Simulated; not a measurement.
# LiMg15O16, PBE +U: a self-consistent calculation at fixed positions

Program: an electronic-structure code (development build), plane waves with its own PAW datasets. The cell is a crystal's, with a point defect. It was generated, and needn't be a real material.

## Input

Lengths are in Å, energies in eV and positions fractional. Keys for the starting density, mixing and convergence are left out.

```yaml
crystal:
  lattice:
    - [-4.24462511, 4.24462511, 4.24462511]
    - [4.24462511, -4.24462511, 4.24462511]
    - [4.24462511, 4.24462511, -4.24462511]
  atoms:
    - { symbol: Li, position: [0.0, 0.0, 0.0] }
    - { symbol: Mg, position: [0.0, 0.25, 0.75] }
    - { symbol: Mg, position: [0.0, 0.5, 0.5] }
    - { symbol: Mg, position: [0.0, 0.75, 0.25] }
    - { symbol: Mg, position: [0.25, 0.0, 0.75] }
    - { symbol: Mg, position: [0.25, 0.25, 0.5] }
    - { symbol: Mg, position: [0.25, 0.5, 0.25] }
    - { symbol: Mg, position: [0.25, 0.75, 0.0] }
    - { symbol: Mg, position: [0.5, 0.0, 0.5] }
    - { symbol: Mg, position: [0.5, 0.25, 0.25] }
    - { symbol: Mg, position: [0.5, 0.5, 0.0] }
    - { symbol: Mg, position: [0.5, 0.75, 0.75] }
    - { symbol: Mg, position: [0.75, 0.0, 0.25] }
    - { symbol: Mg, position: [0.75, 0.25, 0.0] }
    - { symbol: Mg, position: [0.75, 0.5, 0.75] }
    - { symbol: Mg, position: [0.75, 0.75, 0.5] }
    - { symbol: O, position: [0.5, 0.5, 0.5] }
    - { symbol: O, position: [0.5, 0.75, 0.25] }
    - { symbol: O, position: [0.5, 0.0, 0.0] }
    - { symbol: O, position: [0.5, 0.25, 0.75] }
    - { symbol: O, position: [0.75, 0.5, 0.25] }
    - { symbol: O, position: [0.75, 0.75, 0.0] }
    - { symbol: O, position: [0.75, 0.0, 0.75] }
    - { symbol: O, position: [0.75, 0.25, 0.5] }
    - { symbol: O, position: [0.0, 0.5, 0.0] }
    - { symbol: O, position: [0.0, 0.75, 0.75], spin: 1.0 }
    - { symbol: O, position: [0.0, 0.0, 0.5] }
    - { symbol: O, position: [0.0, 0.25, 0.25] }
    - { symbol: O, position: [0.25, 0.5, 0.75] }
    - { symbol: O, position: [0.25, 0.75, 0.5] }
    - { symbol: O, position: [0.25, 0.0, 0.25] }
    - { symbol: O, position: [0.25, 0.25, 0.0] }
kpoints:
  mp_grid: { grid: [3, 3, 3], shift: [0.5, 0.5, 0.5] }
magnetization:
  spin_polarized: true
scf:
  occupations: { method: fermi_dirac, width: 0.0381 }
hamiltonian:
  pseudopotentials: { kind: paw }
  xc: pbe
  hubbard:
    projectors: all-electron-ortho-atomic
    sites: [{ species: O, l: p, u_eff: 7.01 }]
basis:
  ecutwfc: 420
```

## Result

- Free energy: -38159.4630 eV per cell, -1192.4832 eV per atom (its zero depends on the PAW datasets)
- Energy extrapolated to zero smearing: -38159.4630 eV per cell
- Valence electrons: 249
- k-points at the start of the run: 6
- Spin: collinear

Electrons near each atom are the smooth valence density's integral over a sphere (radii in Å: Li 1.40, Mg 1.40, O 0.95). The spheres may overlap, only waves up to 11 Å⁻¹ are summed, and the values aren't ionic charges. The spin moments are the program's own, from other spheres that don't overlap.

| Atom | Electrons | Spin moment, μB |
|---|---|---|
| Li 1 | 3.33 | 0.01 |
| Mg 2 | 9.57 | 0.00 |
| Mg 3 | 9.55 | 0.01 |
| Mg 4 | 9.57 | 0.00 |
| Mg 5 | 9.57 | 0.00 |
| Mg 6 | 9.56 | 0.00 |
| Mg 7 | 9.56 | 0.00 |
| Mg 8 | 9.57 | 0.00 |
| Mg 9 | 9.58 | 0.00 |
| Mg 10 | 9.57 | 0.00 |
| Mg 11 | 9.58 | 0.00 |
| Mg 12 | 9.57 | 0.00 |
| Mg 13 | 9.56 | 0.00 |
| Mg 14 | 9.56 | 0.00 |
| Mg 15 | 9.57 | 0.00 |
| Mg 16 | 9.57 | 0.00 |
| O 17 | 5.86 | 0.00 |
| O 18 | 5.86 | 0.00 |
| O 19 | 5.86 | 0.00 |
| O 20 | 5.86 | 0.00 |
| O 21 | 5.86 | 0.01 |
| O 22 | 5.83 | 0.01 |
| O 23 | 5.83 | 0.01 |
| O 24 | 5.86 | 0.01 |
| O 25 | 5.86 | 0.00 |
| O 26 | 5.57 | 0.77 |
| O 27 | 5.86 | 0.00 |
| O 28 | 5.83 | 0.00 |
| O 29 | 5.86 | 0.01 |
| O 30 | 5.86 | 0.01 |
| O 31 | 5.83 | 0.01 |
| O 32 | 5.83 | 0.01 |

Long-wave Fourier components of the smooth valence density, as its integral over the cell times exp(-iG·r), in electrons:

| h k l | d, Å | Re | Im |
|---|---|---|---|
| 0 0 1 | 6.003 | -6.17 | -0.37 |
| 0 1 0 | 6.003 | -6.17 | -0.37 |
| 0 1 -1 | 6.003 | -6.58 | 0.00 |
| 1 0 0 | 6.003 | -6.58 | 0.00 |
| 1 0 -1 | 6.003 | -6.17 | 0.37 |
| 1 -1 0 | 6.003 | -6.17 | 0.37 |
| 1 1 -1 | 4.245 | -6.18 | 0.00 |
| 1 -1 1 | 4.245 | -6.18 | 0.00 |
| 1 -1 -1 | 4.245 | -5.47 | -0.01 |
| 0 1 1 | 3.466 | -5.23 | 0.00 |
| 0 1 -2 | 3.466 | -5.55 | 0.42 |
| 0 2 -1 | 3.466 | -5.55 | -0.42 |
| 1 0 1 | 3.466 | -5.55 | -0.42 |
| 1 0 -2 | 3.466 | -5.23 | 0.00 |

This state isn't known to be the ground state.
